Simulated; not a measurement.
# O3Si2K2, CAM-B3LYP: a self-consistent calculation at fixed positions

Program: an electronic-structure code (development build), plane waves with its own PAW datasets. The cell is a known structure type with other elements put in, at an estimated volume, with no exact symmetry. It was generated, and needn't be a real material.

## Input

Lengths are in Å, energies in eV and positions fractional. Keys for the starting density, mixing and convergence are left out.

```yaml
crystal:
  lattice:
    - [2.84072265, 1.70001233, 4.6427494]
    - [-2.91081872, 1.70143899, 4.68627262]
    - [-0.03381292, -3.28660091, 4.62284994]
  atoms:
    - { symbol: O, position: [0.999742, 0.994442, 0.509778] }
    - { symbol: O, position: [0.497718, 0.992933, 0.004119] }
    - { symbol: O, position: [0.98847, 0.499802, 0.999189] }
    - { symbol: Si, position: [0.236645, 0.246404, 0.237573] }
    - { symbol: Si, position: [0.750753, 0.764603, 0.750321] }
    - { symbol: K, position: [0.017064, 0.001201, 0.996505] }
    - { symbol: K, position: [0.488082, 0.495427, 0.513502] }
kpoints:
  mp_grid: { grid: [2, 2, 2], shift: [0, 0, 0] }
magnetization:
  spin_polarized: false
scf:
  occupations: { method: fermi_dirac }
hamiltonian:
  pseudopotentials: { kind: paw }
  xc: cam_b3lyp
basis:
  ecutwfc: 420
```

## Result

The hybrid ran on the mesh above. Its free energy and density were then corrected to a 4×4×4 mesh, by adding the change that a BLYP run showed between the two meshes.

- Free energy: -6077.5297 eV per cell, -868.2185 eV per atom (its zero depends on the PAW datasets)
- Valence electrons: 44
- k-points at the start of the run: 8
- Spin: not polarised

Electrons near each atom are the smooth valence density's integral over a sphere (radii in Å: O 0.95, Si 1.40, K 1.40). The spheres may overlap, only waves up to 11 Å⁻¹ are summed, and the values aren't ionic charges.

| Atom | Electrons |
|---|---|
| O 1 | 5.67 |
| O 2 | 5.68 |
| O 3 | 5.69 |
| Si 4 | 3.28 |
| Si 5 | 3.37 |
| K 6 | 7.86 |
| K 7 | 7.86 |

Long-wave Fourier components of the smooth valence density, as its integral over the cell times exp(-iG·r), in electrons:

| h k l | d, Å | Re | Im |
|---|---|---|---|
| 0 1 0 | 4.724 | 5.71 | 0.20 |
| 1 0 0 | 4.684 | 5.59 | -0.89 |
| 0 0 1 | 4.671 | 5.61 | 0.95 |
| 1 1 1 | 4.650 | -16.9 | -1.24 |
| 1 1 0 | 4.089 | 3.73 | -0.60 |
| 0 1 1 | 4.063 | 3.77 | -0.07 |
| 1 0 1 | 4.014 | 3.78 | -0.09 |
| 1 2 1 | 2.886 | 6.75 | -0.27 |
| 0 1 -1 | 2.879 | 7.03 | 0.14 |
| 1 0 -1 | 2.878 | 6.95 | -0.03 |
| 1 -1 0 | 2.876 | 7.01 | -0.44 |
| 2 1 1 | 2.850 | 6.57 | -0.73 |
| 1 1 2 | 2.836 | 6.55 | -1.31 |
| 1 2 0 | 2.472 | 4.17 | -0.88 |

This state isn't known to be the ground state.
